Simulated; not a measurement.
# Sc4O6, a composed functional: a self-consistent calculation at fixed positions

Program: an electronic-structure code (development build), plane waves with its own PAW datasets. The cell is a known structure type with other elements put in, at an estimated volume. It was generated, and needn't be a real material.

## Input

Lengths are in Å, energies in eV and positions fractional. Keys for the starting density, mixing and convergence are left out.

```yaml
crystal:
  lattice:
    - [2.690863, 4.660711, 0.0]
    - [-2.690863, 4.660711, 0.0]
    - [0.0, -3.10714, 4.925001]
  atoms:
    - { symbol: Sc, position: [0.3472, 0.3472, 0.0416] }
    - { symbol: Sc, position: [0.1528, 0.1528, 0.4584] }
    - { symbol: Sc, position: [0.6528, 0.6528, 0.9584] }
    - { symbol: Sc, position: [0.8472, 0.8472, 0.5416] }
    - { symbol: O, position: [0.5586, 0.9414, 0.75] }
    - { symbol: O, position: [0.25, 0.5586, 0.75] }
    - { symbol: O, position: [0.9414, 0.25, 0.75] }
    - { symbol: O, position: [0.4414, 0.0586, 0.25] }
    - { symbol: O, position: [0.75, 0.4414, 0.25] }
    - { symbol: O, position: [0.0586, 0.75, 0.25] }
kpoints:
  mp_grid: { grid: [4, 4, 4], shift: [0.0, 0.0, 0.0] }
magnetization:
  spin_polarized: false
scf:
  occupations: { method: fermi_dirac }
  lower_state_search: "off"
hamiltonian:
  pseudopotentials: { kind: paw }
  xc: { exchange: r2scan, correlation: pbesol }
basis:
  ecutwfc: 500
```

## Result

- Free energy: -12018.5089 eV per cell, -1201.8509 eV per atom (its zero depends on the PAW datasets)
- Energy extrapolated to zero smearing: -12018.5089 eV per cell
- Valence electrons: 80
- k-points at the start of the run: 13
- Spin: not polarised

Electrons near each atom are the smooth valence density's integral over a sphere (radii in Å: Sc 1.40, O 0.95). The spheres may overlap, only waves up to 11 Å⁻¹ are summed, and the values aren't ionic charges.

| Atom | Electrons |
|---|---|
| Sc 1 | 9.81 |
| Sc 2 | 9.81 |
| Sc 3 | 9.81 |
| Sc 4 | 9.81 |
| O 5 | 5.77 |
| O 6 | 5.77 |
| O 7 | 5.77 |
| O 8 | 5.77 |
| O 9 | 5.77 |
| O 10 | 5.77 |

Long-wave Fourier components of the smooth valence density, as the integral over the cell of the density times exp(-iG·r), in electrons:

| h k l | d, Å | Re | Im |
|---|---|---|---|
| 0 1 -1 | 3.942 | -13.3 | 0.00 |
| 1 0 -1 | 3.942 | -13.3 | 0.00 |
| 1 1 0 | 3.942 | -13.3 | 0.00 |
| 0 1 1 | 2.895 | -16.0 | 0.00 |
| 1 0 1 | 2.895 | -16.0 | 0.00 |
| 1 1 -2 | 2.895 | -16.0 | 0.00 |
| 1 2 -1 | 2.691 | 10.4 | 0.00 |
| 1 -1 0 | 2.691 | 10.4 | 0.00 |
| 2 1 -1 | 2.691 | 10.4 | 0.00 |
| 0 0 2 | 2.462 | -5.37 | 0.00 |
| 1 -1 1 | 2.361 | -19.1 | 0.00 |
| 1 -1 -1 | 2.361 | 19.1 | 0.00 |
| 1 2 0 | 2.361 | -19.1 | 0.00 |
| 1 2 -2 | 2.361 | 19.1 | 0.00 |

This state isn't known to be the ground state.
